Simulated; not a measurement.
# Cs2MnF6, RPBE with spin-orbit coupling: a self-consistent calculation at fixed positions

Program: an electronic-structure code (development build), plane waves with its own PAW datasets. The cell is a known structure type with other elements put in, at an estimated volume. It was generated, and needn't be a real material.

## Input

Lengths are in Å, energies in eV and positions fractional. Keys for the starting density, mixing and convergence are left out.

```yaml
crystal:
  lattice:
    - [0.0, 4.314514, 4.314514]
    - [4.314514, 0.0, 4.314514]
    - [4.314514, 4.314514, 0.0]
  atoms:
    - { symbol: Cs, position: [0.25, 0.25, 0.25] }
    - { symbol: Cs, position: [0.75, 0.75, 0.75] }
    - { symbol: Mn, position: [0.0, 0.0, 0.0] }
    - { symbol: F, position: [0.795, 0.205, 0.205] }
    - { symbol: F, position: [0.205, 0.795, 0.205] }
    - { symbol: F, position: [0.205, 0.795, 0.795] }
    - { symbol: F, position: [0.795, 0.205, 0.795] }
    - { symbol: F, position: [0.205, 0.205, 0.795] }
    - { symbol: F, position: [0.795, 0.795, 0.205] }
kpoints:
  mp_grid: { grid: [4, 4, 4], shift: [0.0, 0.0, 0.0] }
magnetization:
  noncollinear: true
  spin_orbit: true
scf:
  occupations: { method: fermi_dirac, width: 0.0351 }
hamiltonian:
  pseudopotentials: { kind: paw_fr }
  xc: rpbe
basis:
  ecutwfc: 420
```

## Result

- Free energy: -20140.5653 eV per cell, -2237.8406 eV per atom (its zero depends on the PAW datasets)
- Energy extrapolated to zero smearing: -20140.5072 eV per cell
- Valence electrons: 75
- k-points at the start of the run: 8
- Spin: spinor wavefunctions, with every site's spin moment under 0.01 μB

Electrons near each atom are the smooth valence density's integral over a sphere (radii in Å: Cs 1.40, Mn 1.40, F 0.96). The spheres may overlap, only waves up to 11 Å⁻¹ are summed, and the values aren't ionic charges.

| Atom | Electrons |
|---|---|
| Cs 1 | 6.74 |
| Cs 2 | 6.74 |
| Mn 3 | 17.42 |
| F 4 | 6.75 |
| F 5 | 6.75 |
| F 6 | 6.75 |
| F 7 | 6.75 |
| F 8 | 6.75 |
| F 9 | 6.75 |

Long-wave Fourier components of the smooth valence density, as its integral over the cell times exp(-iG·r), in electrons:

| h k l | d, Å | Re | Im |
|---|---|---|---|
| 0 0 1 | 4.982 | 23.4 | 0.00 |
| 0 1 0 | 4.982 | 23.4 | 0.00 |
| 1 0 0 | 4.982 | 23.4 | 0.00 |
| 1 1 1 | 4.982 | 23.4 | 0.00 |
| 0 1 1 | 4.314 | 16.3 | 0.00 |
| 1 0 1 | 4.314 | 16.3 | 0.00 |
| 1 1 0 | 4.314 | 16.3 | 0.00 |
| 1 2 1 | 3.051 | 8.87 | 0.00 |
| 2 1 1 | 3.051 | 8.87 | 0.00 |
| 0 1 -1 | 3.051 | 8.87 | 0.00 |
| 1 0 -1 | 3.051 | 8.87 | 0.00 |
| 1 1 2 | 3.051 | 8.87 | 0.00 |
| 1 -1 0 | 3.051 | 8.87 | 0.00 |
| 1 1 -1 | 2.602 | 7.32 | 0.00 |

A later search on this cell and these settings reached a state 224 meV per atom lower, so the state above isn't the ground state.
